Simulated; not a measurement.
# SrSi12, r2SCAN: a self-consistent calculation at fixed positions

Program: an electronic-structure code (development build), plane waves with its own PAW datasets. The cell is a known structure type with other elements put in, at an estimated volume. It was generated, and needn't be a real material.

## Input

Lengths are in Å, energies in eV and positions fractional. Keys for the starting density, mixing and convergence are left out.

```yaml
crystal:
  lattice:
    - [0.0, 4.883736, 4.883736]
    - [4.883736, 0.0, 4.883736]
    - [4.883736, 4.883736, 0.0]
  atoms:
    - { symbol: Sr, position: [0.0, 0.0, 0.0] }
    - { symbol: Si, position: [0.5, 0.5, 0.83856] }
    - { symbol: Si, position: [0.83856, 0.16144, 0.5] }
    - { symbol: Si, position: [0.5, 0.5, 0.16144] }
    - { symbol: Si, position: [0.16144, 0.83856, 0.5] }
    - { symbol: Si, position: [0.83856, 0.5, 0.5] }
    - { symbol: Si, position: [0.5, 0.83856, 0.16144] }
    - { symbol: Si, position: [0.16144, 0.5, 0.5] }
    - { symbol: Si, position: [0.5, 0.16144, 0.83856] }
    - { symbol: Si, position: [0.83856, 0.5, 0.16144] }
    - { symbol: Si, position: [0.5, 0.83856, 0.5] }
    - { symbol: Si, position: [0.16144, 0.5, 0.83856] }
    - { symbol: Si, position: [0.5, 0.16144, 0.5] }
kpoints:
  mp_grid: { grid: [3, 3, 3], shift: [0.0, 0.0, 0.0] }
magnetization:
  spin_polarized: false
scf:
  occupations: { method: cold, width: 0.1123 }
  lower_state_search: "off"
hamiltonian:
  pseudopotentials: { kind: paw }
  xc: r2scan
basis:
  ecutwfc: 500
```

## Result

- Free energy: -11217.1517 eV per cell, -862.8578 eV per atom (its zero depends on the PAW datasets)
- Energy extrapolated to zero smearing: -11217.1467 eV per cell
- Valence electrons: 58
- k-points at the start of the run: 4
- Spin: not polarised

Electrons near each atom are the smooth valence density's integral over a sphere (radii in Å: Sr 1.40, Si 1.40). The spheres may overlap, only waves up to 11 Å⁻¹ are summed, and the values aren't ionic charges.

| Atom | Electrons |
|---|---|
| Sr 1 | 7.93 |
| Si 2 | 3.88 |
| Si 3 | 3.88 |
| Si 4 | 3.88 |
| Si 5 | 3.88 |
| Si 6 | 3.88 |
| Si 7 | 3.88 |
| Si 8 | 3.88 |
| Si 9 | 3.88 |
| Si 10 | 3.88 |
| Si 11 | 3.88 |
| Si 12 | 3.88 |
| Si 13 | 3.88 |

Long-wave Fourier components of the smooth valence density, as its integral over the cell times exp(-iG·r), in electrons:

| h k l | d, Å | Re | Im |
|---|---|---|---|
| 0 0 1 | 5.639 | -0.43 | 0.00 |
| 0 1 0 | 5.639 | -0.43 | 0.00 |
| 1 0 0 | 5.639 | -0.43 | 0.00 |
| 1 1 1 | 5.639 | -0.43 | 0.00 |
| 0 1 1 | 4.884 | 6.31 | 0.00 |
| 1 0 1 | 4.884 | 6.31 | 0.00 |
| 1 1 0 | 4.884 | 6.31 | 0.00 |
| 0 1 -1 | 3.453 | 0.46 | 0.00 |
| 1 0 -1 | 3.453 | 0.46 | 0.00 |
| 1 1 2 | 3.453 | 0.46 | 0.00 |
| 1 2 1 | 3.453 | 0.46 | 0.00 |
| 1 -1 0 | 3.453 | 0.46 | 0.00 |
| 2 1 1 | 3.453 | 0.46 | 0.00 |
| 0 1 2 | 2.945 | 7.47 | 0.00 |

This state isn't known to be the ground state.
